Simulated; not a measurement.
# Cu2Ba2Te6Y2, r2SCAN: a self-consistent calculation at fixed positions

Program: an electronic-structure code (development build), plane waves with its own PAW datasets. The cell is strained, with displaced atoms. It was generated, and needn't be a real material.

## Input

Lengths are in Å, energies in eV and positions fractional. Keys for the starting density, mixing and convergence are left out.

```yaml
crystal:
  lattice:
    - [4.545043, -0.089019, -0.061472]
    - [2.421251, -7.678141, -0.240115]
    - [0.157653, -0.321401, -11.522391]
  atoms:
    - { symbol: Cu, position: [0.467501, 0.058235, 0.763133] }
    - { symbol: Cu, position: [0.522976, 0.947866, 0.240022] }
    - { symbol: Ba, position: [0.743582, 0.501875, 0.750781] }
    - { symbol: Ba, position: [0.217802, 0.485183, 0.251244] }
    - { symbol: Te, position: [0.352506, 0.294546, 0.944937] }
    - { symbol: Te, position: [0.632722, 0.709888, 0.438309] }
    - { symbol: Te, position: [0.647507, 0.745834, 0.050943] }
    - { symbol: Te, position: [0.36085, 0.269615, 0.561558] }
    - { symbol: "Y", position: [0.945579, 0.995405, 0.996351] }
    - { symbol: "Y", position: [0.988463, 0.999283, 0.515874] }
    - { symbol: Te, position: [0.089439, 0.866048, 0.749834] }
    - { symbol: Te, position: [0.926884, 0.120064, 0.247793] }
kpoints:
  mp_grid: { grid: [4, 3, 2], shift: [0.0, 0.0, 0.0] }
magnetization:
  spin_polarized: false
scf:
  occupations: { method: fermi_dirac }
  lower_state_search: "off"
hamiltonian:
  pseudopotentials: { kind: paw }
  xc: r2scan
basis:
  ecutwfc: 500
```

## Result

- Free energy: -74896.5501 eV per cell, -6241.3792 eV per atom (its zero depends on the PAW datasets)
- Energy extrapolated to zero smearing: -74896.5495 eV per cell
- Valence electrons: 176
- k-points at the start of the run: 14
- Spin: not polarised

Electrons near each atom are the smooth valence density's integral over a sphere (radii in Å: Cu 1.40, Ba 1.40, Te 1.40, Y 1.40). The spheres may overlap, only waves up to 11 Å⁻¹ are summed, and the values aren't ionic charges.

| Atom | Electrons |
|---|---|
| Cu 1 | 18.31 |
| Cu 2 | 18.37 |
| Ba 3 | 7.31 |
| Ba 4 | 7.30 |
| Te 5 | 14.19 |
| Te 6 | 14.16 |
| Te 7 | 14.26 |
| Te 8 | 14.20 |
| Y 9 | 8.77 |
| Y 10 | 8.71 |
| Te 11 | 14.30 |
| Te 12 | 14.27 |

Long-wave Fourier components of the smooth valence density, as the integral over the cell of the density times exp(-iG·r), in electrons:

| h k l | d, Å | Re | Im |
|---|---|---|---|
| 0 0 1 | 11.506 | 3.49 | 1.57 |
| 0 1 0 | 7.621 | 47.3 | 0.10 |
| 0 1 1 | 6.519 | 14.1 | 0.17 |
| 0 1 -1 | 6.200 | -7.11 | 1.45 |
| 0 0 2 | 5.753 | -18.0 | -0.23 |
| 0 1 2 | 4.717 | -29.0 | -3.07 |
| 0 1 -2 | 4.476 | -27.9 | 5.20 |
| 1 1 0 | 4.398 | -28.9 | 3.34 |
| 1 0 0 | 4.308 | -27.2 | 0.74 |
| 1 1 1 | 4.165 | -19.3 | 7.54 |
| 1 1 -1 | 4.054 | 10.1 | 2.52 |
| 1 0 1 | 4.046 | 18.1 | 1.37 |
| 1 0 -1 | 4.023 | -21.1 | 3.09 |
| 0 0 3 | 3.836 | -3.76 | 3.07 |

This state isn't known to be the ground state.
